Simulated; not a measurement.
# Bi4As2S4, r2SCAN: a self-consistent calculation at fixed positions

Program: an electronic-structure code (development build), plane waves with its own PAW datasets. The cell is a known structure type with other elements put in, at an estimated volume. It was generated, and needn't be a real material.

## Input

Lengths are in Å, energies in eV and positions fractional. Keys for the starting density, mixing and convergence are left out.

```yaml
crystal:
  lattice:
    - [0.0, 3.990264, 0.0]
    - [5.417446, -1.995132, 0.0]
    - [-0.047532, 1.995132, -11.385849]
  atoms:
    - { symbol: Bi, position: [0.9548, 0.7341, 0.8245] }
    - { symbol: Bi, position: [0.0452, 0.2659, 0.1755] }
    - { symbol: Bi, position: [0.8119, 0.2259, 0.6021] }
    - { symbol: Bi, position: [0.1881, 0.7741, 0.3979] }
    - { symbol: As, position: [0.3942, 0.7728, 0.9844] }
    - { symbol: As, position: [0.6058, 0.2272, 0.0156] }
    - { symbol: S, position: [0.2114, 0.1852, 0.7624] }
    - { symbol: S, position: [0.7886, 0.8148, 0.2376] }
    - { symbol: S, position: [0.5937, 0.779, 0.5916] }
    - { symbol: S, position: [0.4063, 0.221, 0.4084] }
kpoints:
  mp_grid: { grid: [5, 4, 2], shift: [0.5, 0.0, 0.0] }
magnetization:
  spin_polarized: false
scf:
  occupations: { method: fermi_dirac, width: 0.0431 }
  lower_state_search: "off"
hamiltonian:
  pseudopotentials: { kind: paw }
  xc: r2scan
basis:
  ecutwfc: 500
```

## Result

- Free energy: -62998.8522 eV per cell, -6299.8852 eV per atom (its zero depends on the PAW datasets)
- Energy extrapolated to zero smearing: -62998.8522 eV per cell
- Valence electrons: 114
- k-points at the start of the run: 22
- Spin: not polarised

Electrons near each atom are the smooth valence density's integral over a sphere (radii in Å: Bi 1.40, As 1.40, S 1.32). The spheres may overlap, only waves up to 11 Å⁻¹ are summed, and the values aren't ionic charges.

| Atom | Electrons |
|---|---|
| Bi 1 | 12.82 |
| Bi 2 | 12.82 |
| Bi 3 | 12.75 |
| Bi 4 | 12.75 |
| As 5 | 14.04 |
| As 6 | 14.04 |
| S 7 | 5.34 |
| S 8 | 5.34 |
| S 9 | 5.37 |
| S 10 | 5.37 |

Long-wave Fourier components of the smooth valence density, as its integral over the cell times exp(-iG·r), in electrons:

| h k l | d, Å | Re | Im |
|---|---|---|---|
| 0 0 1 | 11.386 | 10.4 | 0.00 |
| 0 0 2 | 5.693 | 12.8 | 0.00 |
| 0 1 0 | 5.417 | 10.3 | 0.00 |
| 0 1 -1 | 4.900 | 4.67 | 0.00 |
| 0 1 1 | 4.884 | -7.22 | 0.00 |
| 0 1 -2 | 3.933 | 34.3 | 0.00 |
| 0 1 2 | 3.916 | -28.3 | 0.00 |
| 0 0 3 | 3.795 | 8.94 | 0.00 |
| 1 0 0 | 3.696 | 3.49 | 0.00 |
| 1 -1 1 | 3.696 | 3.49 | 0.00 |
| 1 0 1 | 3.694 | -19.4 | 0.00 |
| 1 -1 0 | 3.694 | -19.4 | 0.00 |
| 1 0 -1 | 3.360 | -1.54 | 0.00 |
| 1 -1 2 | 3.360 | -1.54 | 0.00 |

This state isn't known to be the ground state.
